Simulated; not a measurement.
# Lu2Ag2Br3, PBE: a self-consistent calculation at fixed positions

Program: an electronic-structure code (development build), plane waves with its own PAW datasets. The cell is a crystal's, with a point defect. It was generated, and needn't be a real material.

## Input

Lengths are in Å, energies in eV and positions fractional. Keys for the starting density, mixing and convergence are left out.

```yaml
crystal:
  lattice:
    - [0.006432, 4.287299, 0.037738]
    - [9.223486, -2.129666, -0.009301]
    - [-0.005721, -0.049051, -5.771086]
  atoms:
    - { symbol: Lu, position: [0.607205, 0.175533, 0.766545] }
    - { symbol: Lu, position: [0.454345, 0.843031, 0.245872] }
    - { symbol: Ag, position: [0.11914, 0.377392, 0.341488] }
    - { symbol: Ag, position: [0.810627, 0.576376, 0.703503] }
    - { symbol: Br, position: [0.80951, 0.823531, 0.769426] }
    - { symbol: Br, position: [0.107796, 0.13256, 0.253545] }
    - { symbol: Br, position: [0.770337, 0.57445, 0.29245] }
kpoints:
  mp_grid: { grid: [4, 2, 3], shift: [0.0, 0.5, 0.5] }
magnetization:
  spin_polarized: false
scf:
  occupations: { method: fermi_dirac, width: 0.0329 }
  lower_state_search: "off"
hamiltonian:
  pseudopotentials: { kind: paw }
  xc: pbe
total_charge: 2
basis:
  ecutwfc: 420
```

## Result

- Free energy: -53010.4955 eV per cell, -7572.9279 eV per atom (its zero depends on the PAW datasets)
- Energy extrapolated to zero smearing: -53010.4868 eV per cell
- Valence electrons: 107
- k-points at the start of the run: 12
- Spin: not polarised

Electrons near each atom are the smooth valence density's integral over a sphere (radii in Å: Lu 1.40, Ag 1.40, Br 1.40). The spheres may overlap, only waves up to 11 Å⁻¹ are summed, and the values aren't ionic charges.

| Atom | Electrons |
|---|---|
| Lu 1 | 22.37 |
| Lu 2 | 22.38 |
| Ag 3 | 17.93 |
| Ag 4 | 18.04 |
| Br 5 | 6.05 |
| Br 6 | 6.04 |
| Br 7 | 6.09 |

Long-wave Fourier components of the smooth valence density, as its integral over the cell times exp(-iG·r), in electrons:

| h k l | d, Å | Re | Im |
|---|---|---|---|
| 0 1 0 | 9.227 | -3.97 | -1.79 |
| 0 0 1 | 5.770 | -12.0 | -3.35 |
| 0 1 -1 | 4.897 | -0.38 | 5.54 |
| 0 1 1 | 4.888 | 26.4 | -0.45 |
| 0 2 0 | 4.613 | -11.1 | 0.47 |
| 1 0 0 | 4.178 | -12.0 | 16.3 |
| 1 -1 0 | 4.173 | -22.1 | 1.52 |
| 0 2 -1 | 3.607 | -50.0 | -3.87 |
| 0 2 1 | 3.600 | 40.6 | -4.54 |
| 1 1 0 | 3.522 | -30.5 | -13.0 |
| 1 -2 0 | 3.512 | -14.1 | 3.40 |
| 1 0 -1 | 3.413 | 29.6 | 4.02 |
| 1 -1 -1 | 3.408 | -42.8 | -1.31 |
| 1 0 1 | 3.357 | -46.9 | -0.13 |

This state isn't known to be the ground state.
